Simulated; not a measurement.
# La2S4Rb2, PBE: a self-consistent calculation at fixed positions

Program: an electronic-structure code (development build), plane waves with its own PAW datasets. The cell is strained, with displaced atoms. It was generated, and needn't be a real material.

## Input

Lengths are in Å, energies in eV and positions fractional. Keys for the starting density, mixing and convergence are left out.

```yaml
crystal:
  lattice:
    - [6.164884, 3.714292, 0.050625]
    - [-2.075469, 3.749812, 0.002678]
    - [-2.022562, 1.285985, 7.479393]
  atoms:
    - { symbol: La, position: [0.261506, 0.245167, 0.501103] }
    - { symbol: La, position: [0.744032, 0.740126, 0.503301] }
    - { symbol: S, position: [0.118317, 0.638655, 0.708553] }
    - { symbol: S, position: [0.61767, 0.147215, 0.697386] }
    - { symbol: S, position: [0.382416, 0.838685, 0.301058] }
    - { symbol: S, position: [0.885041, 0.341921, 0.302088] }
    - { symbol: Rb, position: [0.998854, 0.005248, 0.008162] }
    - { symbol: Rb, position: [0.500365, 0.502511, 0.007391] }
kpoints:
  mp_grid: { grid: [3, 5, 3], shift: [0.5, 0.5, 0.5] }
magnetization:
  spin_polarized: false
scf:
  occupations: { method: gaussian, width: 0.0559 }
  lower_state_search: "off"
hamiltonian:
  pseudopotentials: { kind: paw }
  xc: pbe
basis:
  ecutwfc: 420
```

## Result

- Free energy: -22658.0565 eV per cell, -2832.2571 eV per atom (its zero depends on the PAW datasets)
- Energy extrapolated to zero smearing: -22658.0565 eV per cell
- Valence electrons: 64
- k-points at the start of the run: 23
- Spin: not polarised

Electrons near each atom are the smooth valence density's integral over a sphere (radii in Å: La 1.40, S 1.32, Rb 1.40). The spheres may overlap, only waves up to 11 Å⁻¹ are summed, and the values aren't ionic charges.

| Atom | Electrons |
|---|---|
| La 1 | 8.21 |
| La 2 | 8.22 |
| S 3 | 5.36 |
| S 4 | 5.43 |
| S 5 | 5.42 |
| S 6 | 5.38 |
| Rb 7 | 7.49 |
| Rb 8 | 7.49 |

Long-wave Fourier components of the smooth valence density, as its integral over the cell times exp(-iG·r), in electrons:

| h k l | d, Å | Re | Im |
|---|---|---|---|
| 0 0 1 | 7.486 | -9.33 | -0.40 |
| 1 0 0 | 7.117 | -0.87 | 0.00 |
| 1 0 -1 | 5.577 | 1.11 | -0.15 |
| 1 0 1 | 4.822 | 0.94 | -0.18 |
| 0 1 1 | 4.119 | 0.12 | -0.01 |
| 0 1 0 | 4.117 | -0.46 | -0.20 |
| 0 0 2 | 3.743 | 9.49 | -0.98 |
| 1 1 0 | 3.685 | 1.48 | -0.46 |
| 1 -1 -1 | 3.572 | 1.23 | 1.21 |
| 2 0 0 | 3.558 | 1.38 | 0.40 |
| 1 1 1 | 3.558 | 6.67 | -1.02 |
| 1 0 -2 | 3.530 | -1.21 | -0.02 |
| 1 -1 0 | 3.453 | 6.64 | 0.39 |
| 2 0 -1 | 3.411 | 6.50 | 0.27 |

This state isn't known to be the ground state.
